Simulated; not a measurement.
# NaTe, PBE: a self-consistent calculation at fixed positions

Program: an electronic-structure code (development build), plane waves with its own PAW datasets. The cell is a known structure type with other elements put in, at an estimated volume. It was generated, and needn't be a real material.

## Input

Lengths are in Å, energies in eV and positions fractional. Keys for the starting density, mixing and convergence are left out.

```yaml
crystal:
  lattice:
    - [0.0, 3.029482, 3.029482]
    - [3.029482, 0.0, 3.029482]
    - [3.029482, 3.029482, 0.0]
  atoms:
    - { symbol: Na, position: [0.0, 0.0, 0.0] }
    - { symbol: Te, position: [0.25, 0.25, 0.25] }
kpoints:
  mp_grid: { grid: [5, 5, 5], shift: [0.0, 0.0, 0.0] }
magnetization:
  spin_polarized: false
scf:
  occupations: { method: fermi_dirac, width: 0.0749 }
  lower_state_search: "off"
hamiltonian:
  pseudopotentials: { kind: paw }
  xc: pbe
basis:
  ecutwfc: 420
```

## Result

- Free energy: -8465.6914 eV per cell, -4232.8457 eV per atom (its zero depends on the PAW datasets)
- Energy extrapolated to zero smearing: -8465.6685 eV per cell
- Valence electrons: 25
- k-points at the start of the run: 10
- Spin: not polarised

Electrons near each atom are the smooth valence density's integral over a sphere (radii in Å: Na 1.40, Te 1.40). The spheres may overlap, only waves up to 11 Å⁻¹ are summed, and the values aren't ionic charges.

| Atom | Electrons |
|---|---|
| Na 1 | 8.72 |
| Te 2 | 14.17 |

Long-wave Fourier components of the smooth valence density, as its integral over the cell times exp(-iG·r), in electrons:

| h k l | d, Å | Re | Im |
|---|---|---|---|
| 0 0 1 | 3.498 | 7.02 | -10.6 |
| 0 1 0 | 3.498 | 7.02 | -10.6 |
| 1 0 0 | 3.498 | 7.02 | -10.6 |
| 1 1 1 | 3.498 | 7.02 | 10.6 |
| 0 1 1 | 3.030 | -2.78 | 0.00 |
| 1 0 1 | 3.030 | -2.78 | 0.00 |
| 1 1 0 | 3.030 | -2.78 | 0.00 |
| 1 2 1 | 2.142 | 12.1 | 0.00 |
| 2 1 1 | 2.142 | 12.1 | 0.00 |
| 0 1 -1 | 2.142 | 12.1 | 0.00 |
| 1 0 -1 | 2.142 | 12.1 | 0.00 |
| 1 1 2 | 2.142 | 12.1 | 0.00 |
| 1 -1 0 | 2.142 | 12.1 | 0.00 |
| 0 1 2 | 1.827 | 4.93 | 5.25 |

This state isn't known to be the ground state.
